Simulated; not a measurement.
# MnF6Cs2, r2SCAN +U: a self-consistent calculation at fixed positions

Program: an electronic-structure code (development build), plane waves with its own PAW datasets. The cell is a known structure type with other elements put in, at an estimated volume. It was generated, and needn't be a real material.

## Input

Lengths are in Å, energies in eV and positions fractional. Keys for the starting density, mixing and convergence are left out.

```yaml
crystal:
  lattice:
    - [3.185926, 5.518181, 0.0]
    - [-3.185926, 5.518181, 0.0]
    - [0.0, 0.0, 5.005955]
  atoms:
    - { symbol: Mn, position: [0.0, 0.0, 0.0] }
    - { symbol: F, position: [0.136, 0.728, 0.2] }
    - { symbol: F, position: [0.136, 0.136, 0.2] }
    - { symbol: F, position: [0.728, 0.136, 0.2] }
    - { symbol: F, position: [0.864, 0.272, 0.8] }
    - { symbol: F, position: [0.272, 0.864, 0.8] }
    - { symbol: F, position: [0.864, 0.864, 0.8] }
    - { symbol: Cs, position: [0.33333, 0.33334, 0.69] }
    - { symbol: Cs, position: [0.66667, 0.66666, 0.31] }
kpoints:
  mp_grid: { grid: [3, 3, 4], shift: [0.0, 0.0, 0.0] }
magnetization:
  spin_polarized: true
scf:
  occupations: { method: fermi_dirac, width: 0.0152 }
hamiltonian:
  pseudopotentials: { kind: paw }
  xc: r2scan
  hubbard:
    projectors: all-electron-ortho-atomic
    sites: [{ species: Mn, l: d, u_eff: 6.81 }]
    double_counting: amf
basis:
  ecutwfc: 500
```

## Result

- Free energy: -20146.6175 eV per cell, -2238.5131 eV per atom (its zero depends on the PAW datasets)
- Energy extrapolated to zero smearing: -20146.6175 eV per cell
- Valence electrons: 75
- k-points at the start of the run: 19 (the crystal's symmetry wasn't imposed)
- Spin: collinear
- Total spin moment of the cell: about 1.0 μB

Electrons near each atom are the smooth valence density's integral over a sphere (radii in Å: Mn 1.40, F 0.96, Cs 1.40). The spheres may overlap, only waves up to 11 Å⁻¹ are summed, and the values aren't ionic charges. The spin moments are the program's own, from other spheres that don't overlap.

| Atom | Electrons | Spin moment, μB |
|---|---|---|
| Mn 1 | 16.55 | 0.64 |
| F 2 | 6.75 | 0.01 |
| F 3 | 6.75 | 0.01 |
| F 4 | 6.75 | 0.10 |
| F 5 | 6.75 | 0.01 |
| F 6 | 6.75 | 0.10 |
| F 7 | 6.75 | 0.01 |
| Cs 8 | 6.67 | 0.00 |
| Cs 9 | 6.67 | 0.00 |

Eigenvalues of the Hubbard occupation matrices (spin up; spin down):

- Mn 1 3d: 0.11 0.27 0.35 0.99 0.99; 0.13 0.13 0.34 0.42 0.99

Long-wave Fourier components of the smooth valence density, as the integral over the cell of the density times exp(-iG·r), in electrons:

| h k l | d, Å | Re | Im |
|---|---|---|---|
| 0 1 0 | 5.518 | 22.2 | 0.00 |
| 1 0 0 | 5.518 | 22.2 | 0.00 |
| 1 1 0 | 5.518 | 22.2 | 0.00 |
| 0 0 1 | 5.006 | 20.3 | 0.00 |
| 0 1 1 | 3.708 | 17.9 | 0.00 |
| 0 1 -1 | 3.708 | 16.1 | 0.00 |
| 1 0 1 | 3.708 | 17.9 | 0.00 |
| 1 0 -1 | 3.708 | 16.1 | 0.00 |
| 1 1 1 | 3.708 | 16.1 | 0.00 |
| 1 1 -1 | 3.708 | 17.9 | 0.00 |
| 1 -1 0 | 3.186 | 9.33 | 0.00 |
| 1 2 0 | 3.186 | 9.32 | 0.00 |
| 2 1 0 | 3.186 | 9.33 | 0.00 |
| 0 2 0 | 2.759 | -6.01 | 0.00 |

This state isn't known to be the ground state.
